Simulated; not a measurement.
# InAuTb, r2SCAN: a self-consistent calculation at fixed positions

Program: an electronic-structure code (development build), plane waves with its own PAW datasets. The cell is a known structure type with other elements put in, at an estimated volume. It was generated, and needn't be a real material.

## Input

Lengths are in Å, energies in eV and positions fractional. Keys for the starting density, mixing and convergence are left out.

```yaml
crystal:
  lattice:
    - [0.0, 3.335411, 3.335411]
    - [3.335411, 0.0, 3.335411]
    - [3.335411, 3.335411, 0.0]
  atoms:
    - { symbol: In, position: [0.0, 0.0, 0.0] }
    - { symbol: Au, position: [0.75, 0.75, 0.75] }
    - { symbol: Tb, position: [0.5, 0.5, 0.5] }
kpoints:
  mp_grid: { grid: [5, 5, 5], shift: [0.0, 0.0, 0.0] }
magnetization:
  spin_polarized: false
scf:
  occupations: { method: fermi_dirac }
  lower_state_search: standard
hamiltonian:
  pseudopotentials: { kind: paw }
  xc: r2scan
basis:
  ecutwfc: 500
```

## Result

- Free energy: -28728.8513 eV per cell, -9576.2838 eV per atom (its zero depends on the PAW datasets)
- Energy extrapolated to zero smearing: -28728.7714 eV per cell
- Valence electrons: 51
- k-points at the start of the run: 63 (the crystal's symmetry wasn't imposed)
- Spin: not polarised

Electrons near each atom are the smooth valence density's integral over a sphere (radii in Å: In 1.40, Au 1.40, Tb 1.40). The spheres may overlap, only waves up to 11 Å⁻¹ are summed, and the values aren't ionic charges.

| Atom | Electrons |
|---|---|
| In 1 | 11.55 |
| Au 2 | 18.07 |
| Tb 3 | 16.83 |

Long-wave Fourier components of the smooth valence density, as the integral over the cell of the density times exp(-iG·r), in electrons:

| h k l | d, Å | Re | Im |
|---|---|---|---|
| 0 0 1 | 3.851 | -4.48 | 14.1 |
| 0 1 0 | 3.851 | -4.48 | 14.1 |
| 1 0 0 | 3.851 | -4.48 | 14.1 |
| 1 1 1 | 3.851 | -4.48 | -14.1 |
| 0 1 1 | 3.335 | 7.93 | 0.00 |
| 1 0 1 | 3.335 | 7.93 | 0.00 |
| 1 1 0 | 3.335 | 7.93 | 0.00 |
| 0 1 -1 | 2.358 | 24.2 | 0.00 |
| 1 0 -1 | 2.358 | 24.2 | 0.00 |
| 1 1 2 | 2.358 | 24.2 | 0.00 |
| 1 2 1 | 2.358 | 24.2 | 0.00 |
| 1 -1 0 | 2.358 | 24.2 | 0.00 |
| 2 1 1 | 2.358 | 24.2 | 0.00 |
| 0 1 2 | 2.011 | -3.00 | -7.00 |

This state isn't known to be the ground state. Spin polarisation was switched off, and a magnetic state may lie much lower.
